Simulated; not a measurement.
# Ge6N2, a composed functional: a self-consistent calculation at fixed positions

Program: an electronic-structure code (development build), plane waves with its own PAW datasets. The cell is a known structure type with other elements put in, then strained and with its atoms displaced. It was generated, and needn't be a real material.

## Input

Lengths are in Å, energies in eV and positions fractional. Keys for the starting density, mixing and convergence are left out.

```yaml
crystal:
  lattice:
    - [5.183186, -0.027715, -0.040402]
    - [-2.615595, 4.510652, 0.055455]
    - [-2.63781, 1.551295, 5.026507]
  atoms:
    - { symbol: Ge, position: [0.588722, 0.775109, 0.741993] }
    - { symbol: Ge, position: [0.258127, 0.089126, 0.747105] }
    - { symbol: Ge, position: [0.884562, 0.409783, 0.746127] }
    - { symbol: Ge, position: [0.399258, 0.21051, 0.232852] }
    - { symbol: Ge, position: [0.737266, 0.927885, 0.244951] }
    - { symbol: Ge, position: [0.110021, 0.617348, 0.27054] }
    - { symbol: "N", position: [0.012497, 0.994718, 0.971963] }
    - { symbol: "N", position: [0.455565, 0.507559, 0.484983] }
kpoints:
  mp_grid: { grid: [4, 4, 4], shift: [0.0, 0.0, 0.5] }
magnetization:
  spin_polarized: false
scf:
  occupations: { method: fermi_dirac, width: 0.1257 }
  lower_state_search: "off"
hamiltonian:
  pseudopotentials: { kind: paw }
  xc:
    exchange: { pbe: { weight: 1.0, kappa: 1.148, mu: 0.2039 } }
    correlation: pbesol
basis:
  ecutwfc: 420
```

## Result

- Free energy: -26541.4412 eV per cell, -3317.6801 eV per atom (its zero depends on the PAW datasets)
- Energy extrapolated to zero smearing: -26541.3661 eV per cell
- Valence electrons: 94
- k-points at the start of the run: 32
- Spin: not polarised

Electrons near each atom are the smooth valence density's integral over a sphere (radii in Å: Ge 1.40, N 1.02). The spheres may overlap, only waves up to 11 Å⁻¹ are summed, and the values aren't ionic charges.

| Atom | Electrons |
|---|---|
| Ge 1 | 13.03 |
| Ge 2 | 13.19 |
| Ge 3 | 12.90 |
| Ge 4 | 13.04 |
| Ge 5 | 12.89 |
| Ge 6 | 13.41 |
| N 7 | 4.98 |
| N 8 | 4.97 |

Long-wave Fourier components of the smooth valence density, as its integral over the cell times exp(-iG·r), in electrons:

| h k l | d, Å | Re | Im |
|---|---|---|---|
| 0 0 1 | 4.994 | -1.03 | 0.46 |
| 1 -1 -1 | 4.345 | 1.10 | -4.71 |
| 0 1 0 | 4.288 | 6.38 | 1.02 |
| 1 0 0 | 4.277 | -2.89 | -1.86 |
| 0 1 1 | 3.881 | 11.6 | -3.90 |
| 1 0 -1 | 3.848 | 10.3 | 0.43 |
| 1 -1 0 | 3.829 | 3.43 | -0.88 |
| 1 -1 -2 | 2.912 | 10.2 | 3.74 |
| 1 0 1 | 2.863 | 0.83 | 1.42 |
| 0 1 -1 | 2.856 | 5.73 | -0.59 |
| 1 -2 -1 | 2.607 | -18.0 | -3.38 |
| 2 -1 -1 | 2.591 | -22.3 | -1.40 |
| 1 1 0 | 2.583 | -19.8 | 0.13 |
| 0 1 2 | 2.511 | -7.77 | -2.44 |

This state isn't known to be the ground state.
